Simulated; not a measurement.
# O8Sn2K4, PBE: a self-consistent calculation at fixed positions

Program: an electronic-structure code (development build), plane waves with its own PAW datasets. The cell is a known structure type with other elements put in, at an estimated volume. It was generated, and needn't be a real material.

## Input

Lengths are in Å, energies in eV and positions fractional. Keys for the starting density, mixing and convergence are left out.

```yaml
crystal:
  lattice:
    - [0.0, 6.279135, 0.0]
    - [6.371702, -3.139567, 0.0]
    - [3.403733, 0.0, -6.991079]
  atoms:
    - { symbol: O, position: [0.336, 0.672, 0.623] }
    - { symbol: O, position: [0.664, 0.328, 0.377] }
    - { symbol: Sn, position: [0.1755, 0.351, 0.7725] }
    - { symbol: Sn, position: [0.8245, 0.649, 0.2275] }
    - { symbol: O, position: [0.084, 0.168, 0.649] }
    - { symbol: O, position: [0.916, 0.832, 0.351] }
    - { symbol: O, position: [0.38, 0.282, 0.926] }
    - { symbol: O, position: [0.098, 0.718, 0.074] }
    - { symbol: O, position: [0.62, 0.718, 0.074] }
    - { symbol: O, position: [0.902, 0.282, 0.926] }
    - { symbol: K, position: [0.846, 0.692, 0.741] }
    - { symbol: K, position: [0.154, 0.308, 0.259] }
    - { symbol: K, position: [0.51, 0.02, 0.765] }
    - { symbol: K, position: [0.49, 0.98, 0.235] }
kpoints:
  mp_grid: { grid: [3, 3, 3], shift: [0.0, 0.5, 0.5] }
magnetization:
  spin_polarized: false
scf:
  occupations: { method: fermi_dirac }
  lower_state_search: "off"
hamiltonian:
  pseudopotentials: { kind: paw }
  xc: pbe
basis:
  ecutwfc: 420
```

## Result

- Free energy: -22730.7163 eV per cell, -1623.6226 eV per atom (its zero depends on the PAW datasets)
- Energy extrapolated to zero smearing: -22730.3026 eV per cell
- Valence electrons: 112
- k-points at the start of the run: 10
- Spin: not polarised

Electrons near each atom are the smooth valence density's integral over a sphere (radii in Å: O 0.95, Sn 1.40, K 1.40). The spheres may overlap, only waves up to 11 Å⁻¹ are summed, and the values aren't ionic charges.

| Atom | Electrons |
|---|---|
| O 1 | 5.58 |
| O 2 | 5.58 |
| Sn 3 | 13.77 |
| Sn 4 | 13.77 |
| O 5 | 5.64 |
| O 6 | 5.64 |
| O 7 | 5.59 |
| O 8 | 5.59 |
| O 9 | 5.59 |
| O 10 | 5.59 |
| K 11 | 7.82 |
| K 12 | 7.82 |
| K 13 | 7.82 |
| K 14 | 7.82 |

Long-wave Fourier components of the smooth valence density, as its integral over the cell times exp(-iG·r), in electrons:

| h k l | d, Å | Re | Im |
|---|---|---|---|
| 0 0 1 | 6.991 | 9.61 | 0.00 |
| 0 1 1 | 5.865 | 13.6 | 0.00 |
| 0 1 0 | 5.729 | -8.47 | 0.00 |
| 1 0 0 | 5.506 | 8.89 | 0.00 |
| 1 -1 0 | 5.506 | 8.89 | 0.00 |
| 1 0 1 | 4.850 | 17.3 | 0.00 |
| 1 -1 -1 | 4.850 | 17.3 | 0.00 |
| 1 0 -1 | 3.942 | -18.1 | 0.00 |
| 1 -1 1 | 3.942 | -18.1 | 0.00 |
| 0 1 2 | 3.818 | 21.6 | 0.00 |
| 0 1 -1 | 3.707 | -18.4 | 0.00 |
| 1 1 1 | 3.501 | -10.2 | 0.00 |
| 1 -2 -1 | 3.501 | -10.2 | 0.00 |
| 0 0 2 | 3.495 | -30.8 | 0.00 |

This state isn't known to be the ground state.
